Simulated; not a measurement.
# Lu6SSb2, r2SCAN: a self-consistent calculation at fixed positions

Program: an electronic-structure code (development build), plane waves with its own PAW datasets. The cell is a slab in vacuum. It was generated, and needn't be a real material.

## Input

Lengths are in Å, energies in eV and positions fractional. Keys for the starting density, mixing and convergence are left out.

```yaml
crystal:
  lattice:
    - [8.17613, 0.0, 0.0]
    - [0.003282, 4.394224, 0.0]
    - [0.0, 0.0, 22.22441209]
  atoms:
    - { symbol: Lu, position: [0.823721, 0.966096, 0.38246231] }
    - { symbol: Lu, position: [0.322934, 0.019993, 0.53981305] }
    - { symbol: Lu, position: [0.689936, 0.022661, 0.61098619] }
    - { symbol: S, position: [0.423469, 0.516435, 0.61753769] }
    - { symbol: Lu, position: [0.628531, 0.485685, 0.48112937] }
    - { symbol: Lu, position: [0.117513, 0.493282, 0.42002462] }
    - { symbol: Lu, position: [0.027164, 0.498497, 0.60503788] }
    - { symbol: Sb, position: [0.429126, 0.968827, 0.38918033] }
    - { symbol: Sb, position: [0.944761, 0.005431, 0.49469807] }
kpoints:
  mp_grid: { grid: [3, 4, 1], shift: [0.0, 0.0, 0.0] }
magnetization:
  spin_polarized: false
scf:
  occupations: { method: methfessel_paxton, width: 0.0109 }
  lower_state_search: "off"
hamiltonian:
  pseudopotentials: { kind: paw }
  xc: r2scan
efield:
  axis: 3
  dipole_correction: true
basis:
  ecutwfc: 500
```

## Result

- Free energy: -102367.6281 eV per cell, -11374.1809 eV per atom (its zero depends on the PAW datasets)
- Energy extrapolated to zero smearing: -102367.6280 eV per cell
- Valence electrons: 186
- k-points at the start of the run: 7
- Spin: not polarised

Electrons near each atom are the smooth valence density's integral over a sphere (radii in Å: Lu 1.40, S 1.32, Sb 1.40). The spheres may overlap, only waves up to 11 Å⁻¹ are summed, and the values aren't ionic charges.

| Atom | Electrons |
|---|---|
| Lu 1 | 22.82 |
| Lu 2 | 22.71 |
| Lu 3 | 22.66 |
| S 4 | 5.21 |
| Lu 5 | 22.68 |
| Lu 6 | 22.70 |
| Lu 7 | 22.62 |
| Sb 8 | 13.05 |
| Sb 9 | 13.30 |

Long-wave Fourier components of the smooth valence density, as its integral over the cell times exp(-iG·r), in electrons:

| h k l | d, Å | Re | Im |
|---|---|---|---|
| 0 0 1 | 22.224 | -158 | -0.35 |
| 0 0 2 | 11.112 | 87.5 | 0.84 |
| 1 0 0 | 8.176 | 11.4 | 15.0 |
| 1 0 1 | 7.673 | -8.15 | -12.9 |
| 1 0 -1 | 7.673 | -8.32 | -6.95 |
| 0 0 3 | 7.408 | -9.24 | -1.57 |
| 1 0 2 | 6.586 | -0.93 | 3.44 |
| 1 0 -2 | 6.586 | 0.81 | -7.43 |
| 0 0 4 | 5.556 | -43.1 | 2.58 |
| 1 0 3 | 5.490 | 13.7 | 5.26 |
| 1 0 -3 | 5.490 | 7.47 | 19.6 |
| 1 0 4 | 4.595 | -27.0 | -5.40 |
| 1 0 -4 | 4.595 | -12.0 | -21.7 |
| 0 0 5 | 4.445 | 53.4 | -3.67 |

This state isn't known to be the ground state.
